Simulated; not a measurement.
# Bi2O4ClEu, PBE: a self-consistent calculation at fixed positions

Program: an electronic-structure code (development build), plane waves with its own PAW datasets. The cell is strained, with displaced atoms. It was generated, and needn't be a real material.

## Input

Lengths are in Å, energies in eV and positions fractional. Keys for the starting density, mixing and convergence are left out.

```yaml
crystal:
  lattice:
    - [3.86371, 0.055332, -0.048801]
    - [0.055332, 3.955901, 0.020972]
    - [-0.112333, 0.048274, 8.996232]
  atoms:
    - { symbol: Bi, position: [0.525694, 0.577653, 0.743191] }
    - { symbol: Bi, position: [0.453956, 0.490843, 0.27882] }
    - { symbol: O, position: [0.499413, 0.976331, 0.859903] }
    - { symbol: O, position: [0.03837, 0.445148, 0.827707] }
    - { symbol: O, position: [0.561122, 0.006489, 0.175508] }
    - { symbol: O, position: [0.98404, 0.468619, 0.160854] }
    - { symbol: Cl, position: [0.042468, 0.969551, 0.499817] }
    - { symbol: Eu, position: [0.930968, 0.991353, 0.99599] }
kpoints:
  mp_grid: { grid: [5, 5, 2], shift: [0.5, 0.5, 0.0] }
magnetization:
  spin_polarized: false
scf:
  occupations: { method: fermi_dirac }
  lower_state_search: "off"
hamiltonian:
  pseudopotentials: { kind: paw }
  xc: pbe
basis:
  ecutwfc: 420
```

## Result

- Free energy: -36905.3759 eV per cell, -4613.1720 eV per atom (its zero depends on the PAW datasets)
- Energy extrapolated to zero smearing: -36904.9975 eV per cell
- Valence electrons: 78
- k-points at the start of the run: 26
- Spin: not polarised

Electrons near each atom are the smooth valence density's integral over a sphere (radii in Å: Bi 1.40, O 0.95, Cl 1.28, Eu 1.40). The spheres may overlap, only waves up to 11 Å⁻¹ are summed, and the values aren't ionic charges.

| Atom | Electrons |
|---|---|
| Bi 1 | 13.09 |
| Bi 2 | 12.79 |
| O 3 | 5.86 |
| O 4 | 5.72 |
| O 5 | 5.69 |
| O 6 | 5.70 |
| Cl 7 | 6.18 |
| Eu 8 | 14.99 |

Long-wave Fourier components of the smooth valence density, as the integral over the cell of the density times exp(-iG·r), in electrons:

| h k l | d, Å | Re | Im |
|---|---|---|---|
| 0 0 1 | 8.994 | 18.2 | 0.06 |
| 0 0 2 | 4.497 | -12.4 | 4.04 |
| 0 1 0 | 3.954 | -1.77 | 3.40 |
| 1 0 0 | 3.862 | -3.55 | 3.65 |
| 0 1 1 | 3.635 | 4.61 | -0.77 |
| 0 1 -1 | 3.605 | 14.4 | -1.73 |
| 1 0 -1 | 3.581 | 8.59 | 6.52 |
| 1 0 1 | 3.516 | 6.54 | 6.87 |
| 0 0 3 | 2.998 | -6.21 | 1.59 |
| 0 1 2 | 2.986 | 28.0 | -1.20 |
| 1 0 -2 | 2.967 | 22.1 | 6.27 |
| 0 1 -2 | 2.953 | 27.6 | -0.32 |
| 1 0 2 | 2.894 | 28.1 | 0.25 |
| 1 1 0 | 2.803 | 7.10 | 1.47 |

This state isn't known to be the ground state. Spin polarisation was switched off, and a magnetic state may lie much lower.
